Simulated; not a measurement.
# Se8Sr4Ge2, PBE: a self-consistent calculation at fixed positions

Program: an electronic-structure code (development build), plane waves with its own PAW datasets. The cell is a slab in vacuum. It was generated, and needn't be a real material.

## Input

Lengths are in Å, energies in eV and positions fractional. Keys for the starting density, mixing and convergence are left out.

```yaml
crystal:
  lattice:
    - [10.274291, 0.0, 0.0]
    - [0.078874, 6.461751, 0.0]
    - [0.0, 0.0, 18.655832]
  atoms:
    - { symbol: Se, position: [0.458814, 0.020327, 0.133904] }
    - { symbol: Se, position: [0.565307, 0.271728, 0.328466] }
    - { symbol: Se, position: [0.082185, 0.020958, 0.127008] }
    - { symbol: Se, position: [0.95818, 0.259726, 0.321473] }
    - { symbol: Sr, position: [0.780177, 0.172537, 0.200324] }
    - { symbol: Sr, position: [0.268287, 0.624743, 0.065355] }
    - { symbol: Se, position: [0.778559, 0.681032, 0.168859] }
    - { symbol: Se, position: [0.289101, 0.449875, 0.207909] }
    - { symbol: Ge, position: [0.738312, 0.738806, 0.03091] }
    - { symbol: Ge, position: [0.24799, 0.129727, 0.185016] }
    - { symbol: Se, position: [0.731574, 0.054357, 0.026528] }
    - { symbol: Se, position: [0.295595, 0.897779, 0.322269] }
    - { symbol: Sr, position: [0.040218, 0.746768, 0.267798] }
    - { symbol: Sr, position: [0.536536, 0.676847, 0.275424] }
kpoints:
  mp_grid: { grid: [2, 3, 1], shift: [0.5, 0.5, 0.0] }
magnetization:
  spin_polarized: false
scf:
  occupations: { method: fermi_dirac }
  lower_state_search: "off"
hamiltonian:
  pseudopotentials: { kind: paw }
  xc: pbe
basis:
  ecutwfc: 420
```

## Result

- Free energy: -66528.5433 eV per cell, -4752.0388 eV per atom (its zero depends on the PAW datasets)
- Energy extrapolated to zero smearing: -66528.4181 eV per cell
- Valence electrons: 196
- k-points at the start of the run: 3
- Spin: not polarised

Electrons near each atom are the smooth valence density's integral over a sphere (radii in Å: Se 1.40, Sr 1.40, Ge 1.40). The spheres may overlap, only waves up to 11 Å⁻¹ are summed, and the values aren't ionic charges.

| Atom | Electrons |
|---|---|
| Se 1 | 14.90 |
| Se 2 | 14.80 |
| Se 3 | 15.18 |
| Se 4 | 14.79 |
| Sr 5 | 7.99 |
| Sr 6 | 7.93 |
| Se 7 | 15.01 |
| Se 8 | 15.22 |
| Ge 9 | 13.08 |
| Ge 10 | 13.33 |
| Se 11 | 15.25 |
| Se 12 | 14.85 |
| Sr 13 | 7.97 |
| Sr 14 | 8.03 |

Long-wave Fourier components of the smooth valence density, as its integral over the cell times exp(-iG·r), in electrons:

| h k l | d, Å | Re | Im |
|---|---|---|---|
| 0 0 1 | 18.656 | 55.8 | -145 |
| 1 0 0 | 10.274 | -8.17 | -0.55 |
| 0 0 2 | 9.328 | -51.6 | -41.2 |
| 1 0 1 | 8.999 | -17.1 | 19.9 |
| 1 0 -1 | 8.999 | 15.5 | 10.3 |
| 1 0 2 | 6.906 | -4.21 | 28.7 |
| 1 0 -2 | 6.906 | 3.19 | 34.0 |
| 0 1 0 | 6.462 | 34.1 | -3.65 |
| 0 0 3 | 6.219 | 9.05 | 2.09 |
| 0 1 1 | 6.106 | 12.1 | -1.06 |
| 0 1 -1 | 6.106 | 32.2 | 34.7 |
| 1 1 0 | 5.500 | -3.63 | -4.90 |
| 1 -1 0 | 5.440 | 6.52 | -2.27 |
| 1 0 3 | 5.320 | 3.87 | 27.3 |

This state isn't known to be the ground state.
